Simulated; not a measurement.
# NaCrSe2, PBE with spin-orbit coupling: a self-consistent calculation at fixed positions

Program: an electronic-structure code (development build), plane waves with its own PAW datasets. The cell is strained, with displaced atoms. It was generated, and needn't be a real material.

## Input

Lengths are in Å, energies in eV and positions fractional. Keys for the starting density, mixing and convergence are left out.

```yaml
crystal:
  lattice:
    - [1.926776, 3.270153, -0.00303]
    - [-1.829258, 3.21385, -0.004705]
    - [-0.02948, -2.169406, 6.63172]
  atoms:
    - { symbol: Na, position: [0.511109, 0.512135, 0.497991] }
    - { symbol: Cr, position: [0.005837, 0.004471, 0.982521] }
    - { symbol: Se, position: [0.241127, 0.228548, 0.802367] }
    - { symbol: Se, position: [0.751817, 0.762406, 0.204579] }
kpoints:
  mp_grid: { grid: [6, 6, 3], shift: [0.5, 0.0, 0.5] }
magnetization:
  noncollinear: true
  spin_orbit: true
scf:
  occupations: { method: fermi_dirac }
hamiltonian:
  pseudopotentials: { kind: paw_fr }
  xc: pbe
basis:
  ecutwfc: 420
```

## Result

- Free energy: -15804.3331 eV per cell, -3951.0833 eV per atom (its zero depends on the PAW datasets)
- Energy extrapolated to zero smearing: -15804.2287 eV per cell
- Valence electrons: 55
- k-points at the start of the run: 54
- Spin: spinor wavefunctions, with every site's spin moment under 0.01 μB

Electrons near each atom are the smooth valence density's integral over a sphere (radii in Å: Na 1.40, Cr 1.40, Se 1.40). The spheres may overlap, only waves up to 11 Å⁻¹ are summed, and the values aren't ionic charges.

| Atom | Electrons |
|---|---|
| Na 1 | 8.30 |
| Cr 2 | 13.41 |
| Se 3 | 15.24 |
| Se 4 | 15.06 |

Long-wave Fourier components of the smooth valence density, as the integral over the cell of the density times exp(-iG·r), in electrons:

| h k l | d, Å | Re | Im |
|---|---|---|---|
| 0 0 1 | 6.629 | 13.3 | 1.07 |
| 0 0 2 | 3.315 | -2.39 | 3.17 |
| 1 0 0 | 3.248 | 3.80 | 0.13 |
| 1 1 -1 | 3.200 | -6.92 | -1.35 |
| 0 1 0 | 3.166 | 5.35 | 0.31 |
| 1 0 -1 | 3.126 | -4.86 | -2.93 |
| 1 1 0 | 3.079 | -5.80 | -2.74 |
| 0 1 -1 | 3.054 | -4.13 | -2.95 |
| 1 0 1 | 2.744 | 34.9 | 0.27 |
| 1 1 -2 | 2.718 | 29.3 | -2.15 |
| 0 1 1 | 2.693 | 34.7 | 0.43 |
| 1 0 -2 | 2.537 | -9.75 | -2.30 |
| 1 1 1 | 2.510 | -1.02 | 1.06 |
| 0 1 -2 | 2.499 | -10.7 | -2.31 |

A later search on this cell and these settings reached a state 297 meV per atom lower, so the state above isn't the ground state.
